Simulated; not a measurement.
# SnO4, r2SCAN: a self-consistent calculation at fixed positions

Program: an electronic-structure code (development build), plane waves with its own PAW datasets. The system is an isolated atom, molecule or cluster in a periodic box.

## Input

Lengths are in Å, energies in eV and positions fractional. Keys for the starting density, mixing and convergence are left out.

```yaml
crystal:
  lattice:
    - [14.631463, 0.0, 0.0]
    - [0.0, 14.631463, 0.0]
    - [0.0, 0.0, 14.631463]
  atoms:
    - { symbol: Sn, position: [0.5, 0.5, 0.5] }
    - { symbol: O, position: [0.630113417, 0.5, 0.5] }
    - { symbol: O, position: [0.5, 0.630113417, 0.5] }
    - { symbol: O, position: [0.369886583, 0.5, 0.5] }
    - { symbol: O, position: [0.5, 0.369886583, 0.5] }
kpoints:
  mp_grid: { grid: [1, 1, 1], shift: [0.0, 0.0, 0.0] }
magnetization:
  spin_polarized: false
scf:
  occupations: { method: fermi_dirac }
  lower_state_search: "off"
hamiltonian:
  pseudopotentials: { kind: paw }
  xc: r2scan
basis:
  ecutwfc: 500
```

## Result

- Free energy: -8296.5134 eV per cell, -1659.3027 eV per atom (its zero depends on the PAW datasets)
- Energy extrapolated to zero smearing: -8296.3530 eV per cell
- Valence electrons: 38
- k-points at the start of the run: 1
- Spin: not polarised

Electrons near each atom are the smooth valence density's integral over a sphere (radii in Å: Sn 1.40, O 0.95). The spheres may overlap, only waves up to 11 Å⁻¹ are summed, and the values aren't ionic charges.

| Atom | Electrons |
|---|---|
| Sn 1 | 13.08 |
| O 2 | 5.39 |
| O 3 | 5.39 |
| O 4 | 5.39 |
| O 5 | 5.39 |

Long-wave Fourier components of the smooth valence density, as its integral over the cell times exp(-iG·r), in electrons:

| h k l | d, Å | Re | Im |
|---|---|---|---|
| 0 0 1 | 14.632 | -37.3 | 0.00 |
| 0 1 0 | 14.632 | -33.4 | 0.00 |
| 1 0 0 | 14.632 | -33.4 | 0.00 |
| 0 1 1 | 10.346 | 32.8 | 0.00 |
| 0 1 -1 | 10.346 | 32.8 | 0.00 |
| 1 0 1 | 10.346 | 32.8 | 0.00 |
| 1 0 -1 | 10.346 | 32.8 | 0.00 |
| 1 1 0 | 10.346 | 28.9 | 0.00 |
| 1 -1 0 | 10.346 | 28.9 | 0.00 |
| 1 1 1 | 8.447 | -28.4 | 0.00 |
| 1 1 -1 | 8.447 | -28.4 | 0.00 |
| 1 -1 1 | 8.447 | -28.4 | 0.00 |
| 1 -1 -1 | 8.447 | -28.4 | 0.00 |
| 0 0 2 | 7.316 | 35.3 | 0.00 |

This state isn't known to be the ground state.
